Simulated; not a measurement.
# Pa, HSE06: a self-consistent calculation at fixed positions

Program: an electronic-structure code (development build), plane waves with its own PAW datasets. The cell matches entry 2310022 of the Crystallography Open Database, at 0.984 times its volume per atom.

## Input

Lengths are in Å, energies in eV and positions fractional. Keys for the starting density, mixing and convergence are left out.

```yaml
crystal:
  lattice:
    - [-1.951637, 1.951637, 1.610039]
    - [1.951637, -1.951637, 1.610039]
    - [1.951637, 1.951637, -1.610039]
  atoms:
    - { symbol: Pa, position: [0.0, 0.0, 0.0] }
kpoints:
  mp_grid: { grid: [4, 4, 4], shift: [0, 0, 0] }
magnetization:
  spin_polarized: false
scf:
  occupations: { method: fermi_dirac }
hamiltonian:
  pseudopotentials: { kind: paw }
  xc: hse06
basis:
  ecutwfc: 420
```

## Result

The hybrid ran on the mesh above. Its free energy and density were then corrected to a 7×7×6 mesh, by adding the change that a PBE run showed between the two meshes.

- Free energy: -13648.5166 eV per cell, -13648.5166 eV per atom (its zero depends on the PAW datasets)
- Valence electrons: 13
- k-points at the start of the run: 13
- Spin: not polarised

Electrons near each atom are the smooth valence density's integral over a sphere (radii in Å: Pa 1.40). The spheres may overlap, only waves up to 11 Å⁻¹ are summed, and the values aren't ionic charges.

| Atom | Electrons |
|---|---|
| Pa 1 | 9.93 |

Long-wave Fourier components of the smooth valence density, as its integral over the cell times exp(-iG·r), in electrons:

| h k l | d, Å | Re | Im |
|---|---|---|---|
| 0 0 1 | 2.760 | 3.84 | 0.00 |
| 1 -1 0 | 2.760 | 3.85 | 0.00 |
| 0 1 0 | 2.484 | 2.94 | 0.00 |
| 0 1 -1 | 2.484 | 2.93 | 0.00 |
| 1 0 0 | 2.484 | 2.94 | 0.00 |
| 1 0 -1 | 2.484 | 2.93 | 0.00 |
| 1 -1 1 | 1.952 | 1.35 | 0.00 |
| 1 -1 -1 | 1.952 | 1.35 | 0.00 |
| 1 1 -1 | 1.610 | 0.51 | 0.00 |
| 2 -1 0 | 1.535 | 0.30 | 0.00 |
| 0 1 1 | 1.535 | 0.30 | 0.00 |
| 0 1 -2 | 1.535 | 0.30 | 0.00 |
| 1 0 1 | 1.535 | 0.30 | 0.00 |
| 1 0 -2 | 1.535 | 0.30 | 0.00 |

This state isn't known to be the ground state.
